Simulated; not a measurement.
# Na2O2C2N2Re2, a composed functional: a self-consistent calculation at fixed positions

Program: an electronic-structure code (development build), plane waves with its own PAW datasets. The cell is a stack of two films. It was generated, and needn't be a real material.

## Input

Lengths are in Å, energies in eV and positions fractional. Keys for the starting density, mixing and convergence are left out.

```yaml
crystal:
  lattice:
    - [3.213471, 0.004057, -0.002764]
    - [-1.603222, 2.778321, 0.002128]
    - [-0.014653, 0.004566, 17.011068]
  atoms:
    - { symbol: Na, position: [0.205543, 0.348703, 0.32748] }
    - { symbol: Na, position: [0.883, 0.68218, 0.699995] }
    - { symbol: O, position: [0.882203, 0.669166, 0.049907] }
    - { symbol: O, position: [0.548378, 0.011747, 0.422327] }
    - { symbol: C, position: [0.872509, 0.650142, 0.136497] }
    - { symbol: C, position: [0.527408, 0.986657, 0.506467] }
    - { symbol: "N", position: [0.895018, 0.6583, 0.223534] }
    - { symbol: "N", position: [0.577861, 0.034205, 0.60135] }
    - { symbol: Re, position: [0.804865, 0.085573, 0.823641] }
    - { symbol: Re, position: [0.197547, 0.782766, 0.928804] }
kpoints:
  mp_grid: { grid: [6, 6, 1], shift: [0.5, 0.0, 0.0] }
magnetization:
  spin_polarized: false
scf:
  occupations: { method: fermi_dirac }
  lower_state_search: "off"
hamiltonian:
  pseudopotentials: { kind: paw }
  xc: { exchange: b88, correlation: lyp }
basis:
  ecutwfc: 420
```

## Result

- Free energy: -27165.4826 eV per cell, -2716.5483 eV per atom (its zero depends on the PAW datasets)
- Energy extrapolated to zero smearing: -27165.4273 eV per cell
- Valence electrons: 78
- k-points at the start of the run: 18
- Spin: not polarised

Electrons near each atom are the smooth valence density's integral over a sphere (radii in Å: Na 1.40, O 0.95, C 1.06, N 1.02, Re 1.40). The spheres may overlap, only waves up to 11 Å⁻¹ are summed, and the values aren't ionic charges.

| Atom | Electrons |
|---|---|
| Na 1 | 8.29 |
| Na 2 | 8.57 |
| O 3 | 5.60 |
| O 4 | 5.65 |
| C 5 | 3.79 |
| C 6 | 3.67 |
| N 7 | 4.68 |
| N 8 | 4.51 |
| Re 9 | 13.63 |
| Re 10 | 13.51 |

Long-wave Fourier components of the smooth valence density, as its integral over the cell times exp(-iG·r), in electrons:

| h k l | d, Å | Re | Im |
|---|---|---|---|
| 0 0 1 | 17.011 | 8.78 | 10.7 |
| 0 0 2 | 8.505 | -3.41 | 15.0 |
| 0 0 3 | 5.670 | 0.77 | 3.06 |
| 0 0 4 | 4.253 | -6.38 | 0.77 |
| 0 0 5 | 3.402 | -3.44 | -1.68 |
| 0 0 6 | 2.835 | 1.21 | -1.63 |
| 1 0 0 | 2.785 | 9.80 | 7.15 |
| 0 1 0 | 2.780 | 5.75 | 11.0 |
| 1 -1 0 | 2.779 | -9.15 | -4.23 |
| 1 0 -1 | 2.749 | 21.8 | -2.41 |
| 1 0 1 | 2.748 | 3.21 | 1.75 |
| 0 1 1 | 2.744 | -8.90 | 20.9 |
| 0 1 -1 | 2.744 | 1.06 | 0.70 |
| 1 -1 -1 | 2.744 | 0.25 | -1.56 |

This state isn't known to be the ground state.
